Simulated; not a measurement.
# Ir2Ag2Sr, revPBE with spin-orbit coupling: a self-consistent calculation at fixed positions

Program: an electronic-structure code (development build), plane waves with its own PAW datasets. The cell is a known structure type with other elements put in, at an estimated volume. It was generated, and needn't be a real material.

## Input

Lengths are in Å, energies in eV and positions fractional. Keys for the starting density, mixing and convergence are left out.

```yaml
crystal:
  lattice:
    - [0.0, 4.41055176, 0.0]
    - [4.41055176, 0.0, 0.0]
    - [2.20527638, 2.20527638, -5.37690934]
  atoms:
    - { symbol: Ir, position: [0.386, 0.386, 0.228], spin: 1, spin_axis: [0.35478, 0.35478, -0.86502] }
    - { symbol: Ir, position: [0.614, 0.614, 0.772], spin: 1, spin_axis: [0.35478, 0.35478, -0.86502] }
    - { symbol: Ag, position: [0.75, 0.25, 0.5] }
    - { symbol: Ag, position: [0.25, 0.75, 0.5] }
    - { symbol: Sr, position: [0.0, 0.0, 0.0] }
kpoints:
  mp_grid: { grid: [5, 5, 4], shift: [0.5, 0.5, 0.0] }
magnetization:
  noncollinear: true
  spin_orbit: true
scf:
  occupations: { method: fermi_dirac, width: 0.0488 }
hamiltonian:
  pseudopotentials: { kind: paw_fr }
  xc: revpbe
basis:
  ecutwfc: 420
```

## Result

- Free energy: -42698.8916 eV per cell, -8539.7783 eV per atom (its zero depends on the PAW datasets)
- Energy extrapolated to zero smearing: -42698.8692 eV per cell
- Valence electrons: 82
- k-points at the start of the run: 33
- Spin: spinor wavefunctions, with every site's spin moment under 0.01 μB

Electrons near each atom are the smooth valence density's integral over a sphere (radii in Å: Ir 1.40, Ag 1.40, Sr 1.40). The spheres may overlap, only waves up to 11 Å⁻¹ are summed, and the values aren't ionic charges.

| Atom | Electrons |
|---|---|
| Ir 1 | 15.95 |
| Ir 2 | 15.95 |
| Ag 3 | 18.25 |
| Ag 4 | 18.25 |
| Sr 5 | 8.04 |

Long-wave Fourier components of the smooth valence density, as its integral over the cell times exp(-iG·r), in electrons:

| h k l | d, Å | Re | Im |
|---|---|---|---|
| 0 0 1 | 5.377 | -21.6 | 0.00 |
| 0 1 1 | 4.081 | -12.7 | 0.00 |
| 1 0 1 | 4.081 | -12.7 | 0.00 |
| 0 1 0 | 4.081 | -12.7 | 0.00 |
| 1 0 0 | 4.081 | -12.7 | 0.00 |
| 1 -1 0 | 3.119 | -0.58 | 0.00 |
| 1 1 1 | 3.119 | -0.58 | 0.00 |
| 0 1 2 | 2.782 | 14.2 | 0.00 |
| 1 0 2 | 2.782 | 14.2 | 0.00 |
| 0 1 -1 | 2.782 | 14.2 | 0.00 |
| 1 0 -1 | 2.782 | 14.2 | 0.00 |
| 1 1 2 | 2.698 | 29.7 | 0.00 |
| 1 -1 1 | 2.698 | 29.7 | 0.00 |
| 1 -1 -1 | 2.698 | 29.7 | 0.00 |

This state isn't known to be the ground state.
